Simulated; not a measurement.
# MoKCs2F6, a composed functional: a self-consistent calculation at fixed positions

Program: an electronic-structure code (development build), plane waves with its own PAW datasets. The cell is a known structure type with other elements put in, then strained and with its atoms displaced. It was generated, and needn't be a real material.

## Input

Lengths are in Å, energies in eV and positions fractional. Keys for the starting density, mixing and convergence are left out.

```yaml
crystal:
  lattice:
    - [0.00015, 4.484014, 4.502515]
    - [4.462004, 0.073559, 4.429105]
    - [4.518618, 4.467218, 0.016946]
  atoms:
    - { symbol: Mo, position: [0.006864, 0.000701, 0.997093] }
    - { symbol: K, position: [0.517958, 0.486664, 0.528269] }
    - { symbol: Cs, position: [0.258615, 0.276297, 0.217449] }
    - { symbol: Cs, position: [0.746245, 0.770586, 0.726475] }
    - { symbol: F, position: [0.751317, 0.259925, 0.19705] }
    - { symbol: F, position: [0.20456, 0.777558, 0.243937] }
    - { symbol: F, position: [0.247558, 0.786403, 0.757861] }
    - { symbol: F, position: [0.805656, 0.215213, 0.769656] }
    - { symbol: F, position: [0.255529, 0.198401, 0.735603] }
    - { symbol: F, position: [0.721005, 0.794541, 0.223539] }
kpoints:
  mp_grid: { grid: [4, 4, 4], shift: [0.5, 0.5, 0.0] }
magnetization:
  spin_polarized: false
scf:
  occupations: { method: fermi_dirac, width: 0.0695 }
  lower_state_search: "off"
hamiltonian:
  pseudopotentials: { kind: paw }
  xc: { exchange: b88, correlation: lda }
basis:
  ecutwfc: 420
```

## Result

- Free energy: -23018.1774 eV per cell, -2301.8177 eV per atom (its zero depends on the PAW datasets)
- Energy extrapolated to zero smearing: -23018.0504 eV per cell
- Valence electrons: 83
- k-points at the start of the run: 32
- Spin: not polarised

Electrons near each atom are the smooth valence density's integral over a sphere (radii in Å: Mo 1.40, K 1.40, Cs 1.40, F 0.96). The spheres may overlap, only waves up to 11 Å⁻¹ are summed, and the values aren't ionic charges.

| Atom | Electrons |
|---|---|
| Mo 1 | 13.02 |
| K 2 | 8.01 |
| Cs 3 | 6.74 |
| Cs 4 | 6.74 |
| F 5 | 6.74 |
| F 6 | 6.76 |
| F 7 | 6.76 |
| F 8 | 6.81 |
| F 9 | 6.76 |
| F 10 | 6.73 |

Long-wave Fourier components of the smooth valence density, as its integral over the cell times exp(-iG·r), in electrons:

| h k l | d, Å | Re | Im |
|---|---|---|---|
| 1 1 1 | 5.187 | 12.4 | 1.46 |
| 1 0 0 | 5.187 | 6.26 | 0.12 |
| 0 0 1 | 5.160 | 8.34 | 1.81 |
| 0 1 0 | 5.074 | 11.2 | -0.57 |
| 0 1 1 | 4.490 | 18.9 | 0.85 |
| 1 1 0 | 4.456 | 19.2 | -2.09 |
| 1 0 1 | 4.438 | 19.4 | 1.41 |
| 1 0 -1 | 3.183 | 8.73 | 0.86 |
| 2 1 1 | 3.177 | 10.2 | -4.77 |
| 1 1 2 | 3.177 | 9.31 | 2.69 |
| 1 2 1 | 3.143 | 10.6 | -3.05 |
| 1 -1 0 | 3.136 | 9.11 | -1.08 |
| 0 1 -1 | 3.113 | 8.53 | -3.63 |
| 0 1 2 | 2.717 | -4.94 | 0.17 |

This state isn't known to be the ground state.
